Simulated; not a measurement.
# As2Zr2Be2, a composed functional: a self-consistent calculation at fixed positions

Program: an electronic-structure code (development build), plane waves with its own PAW datasets. The cell is a known structure type with other elements put in, at an estimated volume, with no exact symmetry. It was generated, and needn't be a real material.

## Input

Lengths are in Å, energies in eV and positions fractional. Keys for the starting density, mixing and convergence are left out.

```yaml
crystal:
  lattice:
    - [3.91881629, -0.01179375, -0.01698224]
    - [-0.01179375, 3.93160539, -0.02493003]
    - [-0.02817095, -0.04135438, 6.53836241]
  atoms:
    - { symbol: As, position: [0.995453, 0.499056, 0.775372] }
    - { symbol: As, position: [0.480981, 0.002754, 0.213106] }
    - { symbol: Zr, position: [0.978506, 0.506581, 0.358102] }
    - { symbol: Zr, position: [0.50024, 0.002872, 0.64061] }
    - { symbol: Be, position: [0.996956, 0.994474, 0.008525] }
    - { symbol: Be, position: [0.491262, 0.495433, 0.00281] }
kpoints:
  mp_grid: { grid: [5, 5, 3], shift: [0.5, 0.5, 0.5] }
magnetization:
  spin_polarized: false
scf:
  occupations: { method: methfessel_paxton, width: 0.1557 }
  lower_state_search: "off"
hamiltonian:
  pseudopotentials: { kind: paw }
  xc: { exchange: b88, correlation: pbe }
basis:
  ecutwfc: 420
```

## Result

- Free energy: -18318.0284 eV per cell, -3053.0047 eV per atom (its zero depends on the PAW datasets)
- Energy extrapolated to zero smearing: -18318.0291 eV per cell
- Valence electrons: 58
- k-points at the start of the run: 38
- Spin: not polarised

Electrons near each atom are the smooth valence density's integral over a sphere (radii in Å: As 1.40, Zr 1.40, Be 1.31). The spheres may overlap, only waves up to 11 Å⁻¹ are summed, and the values aren't ionic charges.

| Atom | Electrons |
|---|---|
| As 1 | 14.29 |
| As 2 | 14.33 |
| Zr 3 | 10.04 |
| Zr 4 | 10.01 |
| Be 5 | 1.85 |
| Be 6 | 1.84 |

Long-wave Fourier components of the smooth valence density, as its integral over the cell times exp(-iG·r), in electrons:

| h k l | d, Å | Re | Im |
|---|---|---|---|
| 0 0 1 | 6.538 | -4.47 | 0.02 |
| 0 1 0 | 3.931 | -0.03 | -0.09 |
| 1 0 0 | 3.919 | 0.04 | -0.02 |
| 0 1 -1 | 3.388 | 0.52 | 10.7 |
| 1 0 -1 | 3.374 | 0.20 | -11.6 |
| 0 1 1 | 3.350 | 0.92 | -11.0 |
| 1 0 1 | 3.348 | -1.53 | 9.85 |
| 0 0 2 | 3.269 | -20.7 | -1.57 |
| 1 -1 0 | 2.784 | -28.9 | -2.58 |
| 1 1 0 | 2.767 | -28.8 | -1.64 |
| 1 -1 1 | 2.564 | 1.53 | -0.01 |
| 1 1 -1 | 2.562 | 4.16 | 0.18 |
| 1 -1 -1 | 2.559 | 4.70 | 0.51 |
| 1 1 1 | 2.534 | 2.02 | -0.17 |

This state isn't known to be the ground state.
